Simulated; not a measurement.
# Fe2Ru4S7Ni, r2SCAN: a self-consistent calculation at fixed positions

Program: an electronic-structure code (development build), plane waves with its own PAW datasets. The cell is a crystal's, with a point defect. It was generated, and needn't be a real material.

## Input

Lengths are in Å, energies in eV and positions fractional. Keys for the starting density, mixing and convergence are left out.

```yaml
crystal:
  lattice:
    - [-0.115147, 4.756435, 4.927502]
    - [4.577518, 0.037459, 4.774895]
    - [4.564167, 4.590478, 0.05081]
  atoms:
    - { symbol: Fe, position: [0.123169, 0.102022, 0.148755] }
    - { symbol: Fe, position: [0.854294, 0.899918, 0.854016] }
    - { symbol: Ru, position: [0.474968, 0.517402, 0.511913] }
    - { symbol: Ru, position: [0.984501, 0.52004, 0.475909] }
    - { symbol: Ru, position: [0.503529, 0.477624, 0.034614] }
    - { symbol: Ru, position: [0.474935, 0.016505, 0.49971] }
    - { symbol: S, position: [0.214404, 0.289501, 0.271067] }
    - { symbol: S, position: [0.228289, 0.777931, 0.762605] }
    - { symbol: S, position: [0.292176, 0.232513, 0.754314] }
    - { symbol: S, position: [0.729651, 0.266993, 0.785729] }
    - { symbol: S, position: [0.709348, 0.266267, 0.289793] }
    - { symbol: Ni, position: [0.741543, 0.719135, 0.748049] }
    - { symbol: S, position: [0.267736, 0.704525, 0.23963] }
    - { symbol: S, position: [0.726729, 0.760492, 0.267841] }
kpoints:
  mp_grid: { grid: [3, 4, 4], shift: [0.5, 0.0, 0.5] }
magnetization:
  spin_polarized: false
scf:
  occupations: { method: cold, width: 0.0766 }
  lower_state_search: "off"
hamiltonian:
  pseudopotentials: { kind: paw }
  xc: r2scan
basis:
  ecutwfc: 500
```

## Result

- Free energy: -44718.2399 eV per cell, -3194.1600 eV per atom (its zero depends on the PAW datasets)
- Energy extrapolated to zero smearing: -44718.2409 eV per cell
- Valence electrons: 156
- k-points at the start of the run: 24
- Spin: not polarised

Electrons near each atom are the smooth valence density's integral over a sphere (radii in Å: Fe 1.40, Ru 1.40, S 1.32, Ni 1.38). The spheres may overlap, only waves up to 11 Å⁻¹ are summed, and the values aren't ionic charges.

| Atom | Electrons |
|---|---|
| Fe 1 | 16.15 |
| Fe 2 | 16.44 |
| Ru 3 | 15.73 |
| Ru 4 | 15.97 |
| Ru 5 | 16.23 |
| Ru 6 | 15.75 |
| S 7 | 6.09 |
| S 8 | 5.67 |
| S 9 | 5.77 |
| S 10 | 5.96 |
| S 11 | 5.91 |
| Ni 12 | 18.07 |
| S 13 | 6.23 |
| S 14 | 5.84 |

Long-wave Fourier components of the smooth valence density, as its integral over the cell times exp(-iG·r), in electrons:

| h k l | d, Å | Re | Im |
|---|---|---|---|
| 1 0 0 | 5.594 | -11.4 | 10.5 |
| 1 1 1 | 5.412 | 12.1 | -10.9 |
| 0 1 0 | 5.362 | -8.68 | 11.1 |
| 0 0 1 | 5.337 | -10.6 | 7.73 |
| 1 1 0 | 4.822 | -8.77 | -0.17 |
| 1 0 1 | 4.650 | -16.6 | 1.00 |
| 0 1 1 | 4.626 | -10.9 | 0.80 |
| 2 1 1 | 3.421 | -13.3 | 5.97 |
| 1 0 -1 | 3.373 | 35.4 | 4.50 |
| 1 -1 0 | 3.325 | 34.7 | -4.83 |
| 1 2 1 | 3.304 | -14.7 | 4.20 |
| 0 1 -1 | 3.278 | 34.3 | -4.99 |
| 1 1 2 | 3.236 | -12.5 | -4.91 |
| 2 1 0 | 2.947 | -30.3 | -14.4 |

This state isn't known to be the ground state.
